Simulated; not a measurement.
# P4O9S, r2SCAN: a self-consistent calculation at fixed positions

Program: an electronic-structure code (development build), plane waves with its own PAW datasets. The cell is a crystal's, with a point defect. It was generated, and needn't be a real material.

## Input

Lengths are in Å, energies in eV and positions fractional. Keys for the starting density, mixing and convergence are left out.

```yaml
crystal:
  lattice:
    - [0.003969, 4.258079, 2.746754]
    - [-0.00361, -4.252388, 2.737983]
    - [8.508877, 0.004773, -2.741813]
  atoms:
    - { symbol: P, position: [0.327176, 0.965528, 0.34788] }
    - { symbol: P, position: [0.683008, 0.007176, 0.658924] }
    - { symbol: P, position: [0.761573, 0.893979, 0.126296] }
    - { symbol: P, position: [0.765099, 0.639467, 0.868906] }
    - { symbol: O, position: [0.497587, 0.336834, 0.371823] }
    - { symbol: O, position: [0.965104, 0.118596, 0.618481] }
    - { symbol: O, position: [0.876768, 0.189341, 0.108168] }
    - { symbol: S, position: [0.125586, 0.792611, 0.873279] }
    - { symbol: O, position: [0.468083, 0.81599, 0.227569] }
    - { symbol: O, position: [0.578789, 0.216538, 0.790197] }
    - { symbol: O, position: [0.996003, 0.834497, 0.266807] }
    - { symbol: O, position: [0.575111, 0.728107, 0.727919] }
    - { symbol: O, position: [0.292442, 0.834027, 0.493836] }
    - { symbol: O, position: [0.572889, 0.633472, 0.003448] }
kpoints:
  mp_grid: { grid: [4, 4, 2], shift: [0.0, 0.5, 0.0] }
magnetization:
  spin_polarized: false
scf:
  occupations: { method: fermi_dirac }
  lower_state_search: "off"
hamiltonian:
  pseudopotentials: { kind: paw }
  xc: r2scan
basis:
  ecutwfc: 500
```

## Result

- Free energy: -9055.0338 eV per cell, -646.7881 eV per atom (its zero depends on the PAW datasets)
- Energy extrapolated to zero smearing: -9055.0337 eV per cell
- Valence electrons: 80
- k-points at the start of the run: 16
- Spin: not polarised

Electrons near each atom are the smooth valence density's integral over a sphere (radii in Å: P 1.39, O 0.95, S 1.32). The spheres may overlap, only waves up to 11 Å⁻¹ are summed, and the values aren't ionic charges.

| Atom | Electrons |
|---|---|
| P 1 | 8.61 |
| P 2 | 7.91 |
| P 3 | 9.36 |
| P 4 | 7.18 |
| O 5 | 5.66 |
| O 6 | 5.87 |
| O 7 | 5.95 |
| S 8 | 5.91 |
| O 9 | 5.88 |
| O 10 | 5.72 |
| O 11 | 6.01 |
| O 12 | 5.99 |
| O 13 | 5.80 |
| O 14 | 6.15 |

Long-wave Fourier components of the smooth valence density, as its integral over the cell times exp(-iG·r), in electrons:

| h k l | d, Å | Re | Im |
|---|---|---|---|
| 0 0 1 | 8.509 | 1.73 | -0.58 |
| 1 0 0 | 4.455 | -10.4 | 8.63 |
| 1 0 -1 | 4.453 | 8.09 | 13.0 |
| 0 1 -1 | 4.447 | -9.61 | 7.59 |
| 0 1 0 | 4.445 | 14.1 | 12.7 |
| 1 -1 0 | 4.255 | 1.70 | 2.20 |
| 0 0 2 | 4.255 | -10.2 | -0.02 |
| 1 -1 1 | 3.809 | 2.29 | 4.49 |
| 1 -1 -1 | 3.803 | 6.12 | 3.60 |
| 1 0 1 | 3.582 | -4.50 | 8.55 |
| 1 0 -2 | 3.578 | -5.59 | 3.86 |
| 0 1 -2 | 3.577 | -2.10 | 6.64 |
| 0 1 1 | 3.574 | -3.31 | 1.41 |
| 1 -1 2 | 3.011 | 23.5 | 0.07 |

This state isn't known to be the ground state.
